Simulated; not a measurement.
# Ba2CuBrO2, a composed functional: a self-consistent calculation at fixed positions

Program: an electronic-structure code (development build), plane waves with its own PAW datasets. The cell is strained, with displaced atoms. It was generated, and needn't be a real material.

## Input

Lengths are in Å, energies in eV and positions fractional. Keys for the starting density, mixing and convergence are left out.

```yaml
crystal:
  lattice:
    - [3.98636, 0.036626, 0.095483]
    - [-1.961461, 3.863765, -0.096253]
    - [-1.763903, 1.147408, 9.587216]
  atoms:
    - { symbol: Ba, position: [0.742997, 0.255432, 0.24139] }
    - { symbol: Ba, position: [0.240828, 0.730513, 0.760464] }
    - { symbol: Cu, position: [0.50224, 0.506874, 0.498558], spin: 1.0 }
    - { symbol: Br, position: [0.999774, 0.999331, 0.003095] }
    - { symbol: O, position: [0.436846, 0.558204, 0.314992] }
    - { symbol: O, position: [0.561468, 0.447459, 0.681871] }
kpoints:
  mp_grid: { grid: [3, 3, 1], shift: [0, 0, 0] }
magnetization:
  spin_polarized: true
scf:
  occupations: { method: fermi_dirac }
hamiltonian:
  pseudopotentials: { kind: paw }
  xc: { exchange: pbe, correlation: pbe, exx: { coeff: 0.1 } }
total_charge: -1
basis:
  ecutwfc: 420
```

## Result

The hybrid ran on the mesh above. Its free energy and density were then corrected to a 5×5×2 mesh, by adding the change that a PBE run showed between the two meshes.

- Free energy: -22443.1546 eV per cell, -3740.5258 eV per atom (its zero depends on the PAW datasets)
- Valence electrons: 59
- k-points at the start of the run: 5
- Spin: collinear
- Total spin moment of the cell: about 0.7 μB

Electrons near each atom are the smooth valence density's integral over a sphere (radii in Å: Ba 1.40, Cu 1.40, Br 1.40, O 0.95). The spheres may overlap, only waves up to 11 Å⁻¹ are summed, and the values aren't ionic charges. The spin moments are the program's own, from other spheres that don't overlap.

| Atom | Electrons | Spin moment, μB |
|---|---|---|
| Ba 1 | 7.51 | 0.02 |
| Ba 2 | 7.51 | 0.02 |
| Cu 3 | 19.41 | 0.04 |
| Br 4 | 6.21 | 0.02 |
| O 5 | 5.74 | 0.02 |
| O 6 | 5.74 | 0.02 |

Long-wave Fourier components of the smooth valence density, as its integral over the cell times exp(-iG·r), in electrons:

| h k l | d, Å | Re | Im |
|---|---|---|---|
| 0 0 1 | 9.641 | -15.9 | -0.35 |
| 0 0 2 | 4.820 | 2.19 | 0.11 |
| 0 1 0 | 3.860 | -22.4 | 0.86 |
| 0 1 1 | 3.723 | 17.2 | -1.03 |
| 1 0 0 | 3.556 | -21.0 | 0.17 |
| 1 -1 -1 | 3.470 | -20.8 | -0.36 |
| 1 -1 0 | 3.461 | 17.6 | 0.54 |
| 0 1 -1 | 3.458 | 28.3 | -0.31 |
| 1 0 -1 | 3.442 | 17.4 | -0.80 |
| 1 0 1 | 3.240 | 26.4 | 0.23 |
| 0 0 3 | 3.214 | -4.25 | -0.30 |
| 0 1 2 | 3.184 | -8.35 | 0.26 |
| 1 -1 -2 | 3.099 | 25.1 | 0.40 |
| 1 -1 1 | 3.079 | -9.55 | -0.52 |

This state isn't known to be the ground state.
